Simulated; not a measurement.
# TaSe2Pb, a composed functional: a self-consistent calculation at fixed positions

Program: an electronic-structure code (development build), plane waves with its own PAW datasets. The cell is strained, with displaced atoms. It was generated, and needn't be a real material.

## Input

Lengths are in Å, energies in eV and positions fractional. Keys for the starting density, mixing and convergence are left out.

```yaml
crystal:
  lattice:
    - [3.413642, 0.055154, -0.029166]
    - [-1.659056, 2.815322, 0.042388]
    - [-0.079275, 0.087266, 8.969023]
  atoms:
    - { symbol: Ta, position: [0.377887, 0.713168, 0.500078] }
    - { symbol: Se, position: [0.963419, 0.028971, 0.331014] }
    - { symbol: Se, position: [0.976817, 0.028382, 0.667303] }
    - { symbol: Pb, position: [0.0529, 0.016869, 0.010235] }
kpoints:
  mp_grid: { grid: [6, 6, 2], shift: [0.0, 0.5, 0.5] }
magnetization:
  spin_polarized: false
scf:
  occupations: { method: fermi_dirac, width: 0.1038 }
  lower_state_search: "off"
hamiltonian:
  pseudopotentials: { kind: paw }
  xc:
    exchange: { pbe: { weight: 1.0, kappa: 1.049, mu: 0.2197 } }
    correlation: { pbe: { weight: 1.0, beta: 0.0639 } }
basis:
  ecutwfc: 420
```

## Result

- Free energy: -32802.3293 eV per cell, -8200.5823 eV per atom (its zero depends on the PAW datasets)
- Energy extrapolated to zero smearing: -32802.2925 eV per cell
- Valence electrons: 59
- k-points at the start of the run: 36
- Spin: not polarised

Electrons near each atom are the smooth valence density's integral over a sphere (radii in Å: Ta 1.40, Se 1.40, Pb 1.40). The spheres may overlap, only waves up to 11 Å⁻¹ are summed, and the values aren't ionic charges.

| Atom | Electrons |
|---|---|
| Ta 1 | 11.78 |
| Se 2 | 15.49 |
| Se 3 | 15.49 |
| Pb 4 | 11.99 |

Long-wave Fourier components of the smooth valence density, as the integral over the cell of the density times exp(-iG·r), in electrons:

| h k l | d, Å | Re | Im |
|---|---|---|---|
| 0 0 1 | 8.967 | -14.1 | -0.89 |
| 0 0 2 | 4.483 | 5.82 | -1.46 |
| 0 0 3 | 2.989 | 22.6 | -1.08 |
| 1 0 0 | 2.969 | 23.5 | -2.89 |
| 1 -1 0 | 2.883 | 23.5 | 11.5 |
| 0 1 0 | 2.841 | 26.2 | 1.53 |
| 1 0 -1 | 2.823 | 0.27 | 0.38 |
| 1 0 1 | 2.814 | 1.50 | -0.29 |
| 1 -1 -1 | 2.765 | -0.45 | -10.1 |
| 1 -1 1 | 2.725 | 0.78 | -10.3 |
| 0 1 1 | 2.724 | -1.99 | -5.07 |
| 0 1 -1 | 2.693 | -1.84 | -4.05 |
| 1 0 -2 | 2.481 | -6.82 | -6.28 |
| 1 0 2 | 2.470 | -8.60 | -8.13 |

This state isn't known to be the ground state.
